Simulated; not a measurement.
# O7SrNb2Li2, PBE: a self-consistent calculation at fixed positions

Program: an electronic-structure code (development build), plane waves with its own PAW datasets. The cell is strained, with displaced atoms. It was generated, and needn't be a real material.

## Input

Lengths are in Å, energies in eV and positions fractional. Keys for the starting density, mixing and convergence are left out.

```yaml
crystal:
  lattice:
    - [-2.871414, 2.871862, 0.03963]
    - [2.817847, 0.073934, 9.257498]
    - [2.848441, 2.848919, 0.013491]
  atoms:
    - { symbol: O, position: [0.299074, 0.572229, 0.716665] }
    - { symbol: O, position: [0.70666, 0.427555, 0.295396] }
    - { symbol: Sr, position: [0.005854, 0.005204, 0.000923] }
    - { symbol: O, position: [0.491067, 0.992528, 0.507625] }
    - { symbol: Nb, position: [0.391975, 0.764615, 0.614056] }
    - { symbol: Nb, position: [0.613175, 0.227276, 0.379301] }
    - { symbol: Li, position: [0.259413, 0.506205, 0.238213] }
    - { symbol: Li, position: [0.738586, 0.499398, 0.758036] }
    - { symbol: O, position: [0.094424, 0.209531, 0.389522] }
    - { symbol: O, position: [0.398692, 0.783206, 0.115354] }
    - { symbol: O, position: [0.911262, 0.79251, 0.597789] }
    - { symbol: O, position: [0.597164, 0.205238, 0.892474] }
kpoints:
  mp_grid: { grid: [5, 2, 5], shift: [0.0, 0.5, 0.0] }
magnetization:
  spin_polarized: false
scf:
  occupations: { method: fermi_dirac }
  lower_state_search: "off"
hamiltonian:
  pseudopotentials: { kind: paw }
  xc: pbe
basis:
  ecutwfc: 420
```

## Result

- Free energy: -17044.7318 eV per cell, -1420.3943 eV per atom (its zero depends on the PAW datasets)
- Energy extrapolated to zero smearing: -17044.7315 eV per cell
- Valence electrons: 84
- k-points at the start of the run: 25
- Spin: not polarised

Electrons near each atom are the smooth valence density's integral over a sphere (radii in Å: O 0.95, Sr 1.40, Nb 1.40, Li 1.40). The spheres may overlap, only waves up to 11 Å⁻¹ are summed, and the values aren't ionic charges.

| Atom | Electrons |
|---|---|
| O 1 | 5.81 |
| O 2 | 5.74 |
| Sr 3 | 8.01 |
| O 4 | 5.69 |
| Nb 5 | 12.12 |
| Nb 6 | 11.90 |
| Li 7 | 2.95 |
| Li 8 | 2.96 |
| O 9 | 5.72 |
| O 10 | 5.73 |
| O 11 | 5.71 |
| O 12 | 5.73 |

Long-wave Fourier components of the smooth valence density, as its integral over the cell times exp(-iG·r), in electrons:

| h k l | d, Å | Re | Im |
|---|---|---|---|
| 0 1 0 | 9.269 | 7.45 | 0.26 |
| 0 2 0 | 4.635 | -13.6 | -1.56 |
| 1 0 0 | 3.983 | -15.0 | -0.52 |
| 1 -1 0 | 3.950 | -13.0 | 0.57 |
| 0 1 1 | 3.942 | -13.9 | -0.92 |
| 0 0 1 | 3.931 | -14.1 | -0.48 |
| 1 1 0 | 3.424 | 16.2 | -0.67 |
| 0 2 1 | 3.385 | 14.9 | -0.30 |
| 0 1 -1 | 3.365 | 14.4 | -0.75 |
| 1 -2 0 | 3.364 | 14.5 | -0.61 |
| 0 3 0 | 3.090 | -13.5 | -0.58 |
| 1 0 1 | 2.860 | 9.03 | -0.74 |
| 1 -1 -1 | 2.860 | 9.00 | 0.02 |
| 1 2 0 | 2.765 | 2.17 | 0.43 |

This state isn't known to be the ground state.
